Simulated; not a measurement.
# CeHO2, a composed functional: a self-consistent calculation at fixed positions

Program: an electronic-structure code (development build), plane waves with its own PAW datasets. The system is an isolated atom, molecule or cluster in a periodic box.

## Input

Lengths are in Å, energies in eV and positions fractional. Keys for the starting density, mixing and convergence are left out.

```yaml
crystal:
  lattice:
    - [12.618601, 0.0, 0.0]
    - [0.0, 12.618601, 0.0]
    - [0.0, 0.0, 12.618601]
  atoms:
    - { symbol: Ce, position: [0.5, 0.5, 0.5] }
    - { symbol: H, position: [0.659438935, 0.5, 0.565500195] }
    - { symbol: O, position: [0.409464883, 0.656811423, 0.574386697] }
    - { symbol: O, position: [0.409464883, 0.343188577, 0.574386697] }
kpoints:
  mp_grid: { grid: [1, 1, 1], shift: [0, 0, 0] }
magnetization:
  spin_polarized: false
scf:
  occupations: { method: gaussian, width: 0.0974 }
hamiltonian:
  pseudopotentials: { kind: paw }
  xc: { preset: r2scan0, exx: 0.075 }
basis:
  ecutwfc: 500
```

## Result

- Free energy: -7734.1632 eV per cell, -1933.5408 eV per atom (its zero depends on the PAW datasets)
- Valence electrons: 25
- Spin: not polarised

Electrons near each atom are the smooth valence density's integral over a sphere (radii in Å: Ce 1.40, H 0.66, O 0.95). The spheres may overlap, only waves up to 11 Å⁻¹ are summed, and the values aren't ionic charges.

| Atom | Electrons |
|---|---|
| Ce 1 | 9.11 |
| H 2 | 0.61 |
| O 3 | 5.31 |
| O 4 | 5.31 |

Long-wave Fourier components of the smooth valence density, as its integral over the cell times exp(-iG·r), in electrons:

| h k l | d, Å | Re | Im |
|---|---|---|---|
| 0 0 1 | 12.619 | -22.7 | 6.36 |
| 0 1 0 | 12.619 | -18.4 | 0.00 |
| 1 0 0 | 12.619 | -21.5 | -5.84 |
| 0 1 1 | 8.923 | 16.9 | -3.68 |
| 0 1 -1 | 8.923 | 16.9 | 3.68 |
| 1 0 1 | 8.923 | 22.2 | -0.02 |
| 1 0 -1 | 8.923 | 17.0 | 10.2 |
| 1 1 0 | 8.923 | 16.0 | 2.70 |
| 1 -1 0 | 8.923 | 16.0 | 2.70 |
| 1 1 1 | 7.285 | -16.0 | 0.56 |
| 1 1 -1 | 7.285 | -13.6 | -5.23 |
| 1 -1 1 | 7.285 | -16.0 | 0.56 |
| 1 -1 -1 | 7.285 | -13.6 | -5.23 |
| 0 0 2 | 6.309 | 16.7 | -10.5 |

This state isn't known to be the ground state.
